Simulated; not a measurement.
# HfSi2H2, r2SCAN with spin-orbit coupling: a self-consistent calculation at fixed positions

Program: an electronic-structure code (development build), plane waves with its own PAW datasets. The cell is a known structure type with other elements put in, at an estimated volume. It was generated, and needn't be a real material.

## Input

Lengths are in Å, energies in eV and positions fractional. Keys for the starting density, mixing and convergence are left out.

```yaml
crystal:
  lattice:
    - [0.0, 3.773211, 0.0]
    - [3.773211, 0.0, 0.0]
    - [1.886606, 1.886606, -4.428325]
  atoms:
    - { symbol: Hf, position: [0.0, 0.0, 0.0] }
    - { symbol: Si, position: [0.39, 0.39, 0.22] }
    - { symbol: Si, position: [0.61, 0.61, 0.78] }
    - { symbol: H, position: [0.75, 0.25, 0.5] }
    - { symbol: H, position: [0.25, 0.75, 0.5] }
kpoints:
  mp_grid: { grid: [5, 5, 4], shift: [0.0, 0.0, 0.0] }
magnetization:
  noncollinear: true
  spin_orbit: true
scf:
  occupations: { method: fermi_dirac }
hamiltonian:
  pseudopotentials: { kind: paw_fr }
  xc: r2scan
basis:
  ecutwfc: 500
```

## Result

- Free energy: -17013.0767 eV per cell, -3402.6153 eV per atom (its zero depends on the PAW datasets)
- Energy extrapolated to zero smearing: -17013.0459 eV per cell
- Valence electrons: 36
- k-points at the start of the run: 33
- Spin: spinor wavefunctions, with every site's spin moment under 0.01 μB

Electrons near each atom are the smooth valence density's integral over a sphere (radii in Å: Hf 1.40, Si 1.40, H 0.66). The spheres may overlap, only waves up to 11 Å⁻¹ are summed, and the values aren't ionic charges.

| Atom | Electrons |
|---|---|
| Hf 1 | 23.84 |
| Si 2 | 3.74 |
| Si 3 | 3.74 |
| H 4 | 0.51 |
| H 5 | 0.51 |

Long-wave Fourier components of the smooth valence density, as its integral over the cell times exp(-iG·r), in electrons:

| h k l | d, Å | Re | Im |
|---|---|---|---|
| 0 0 1 | 4.428 | 20.4 | 0.00 |
| 0 1 1 | 3.471 | 16.4 | 0.00 |
| 1 0 1 | 3.471 | 16.4 | 0.00 |
| 0 1 0 | 3.471 | 16.4 | 0.00 |
| 1 0 0 | 3.471 | 16.4 | 0.00 |
| 1 1 1 | 2.668 | 16.1 | 0.00 |
| 1 -1 0 | 2.668 | 16.1 | 0.00 |
| 0 1 2 | 2.325 | 14.4 | 0.00 |
| 0 1 -1 | 2.325 | 14.4 | 0.00 |
| 1 0 2 | 2.325 | 14.4 | 0.00 |
| 1 0 -1 | 2.325 | 14.4 | 0.00 |
| 1 1 0 | 2.285 | 15.1 | 0.00 |
| 1 1 2 | 2.285 | 15.1 | 0.00 |
| 1 -1 1 | 2.285 | 15.1 | 0.00 |

This state isn't known to be the ground state.
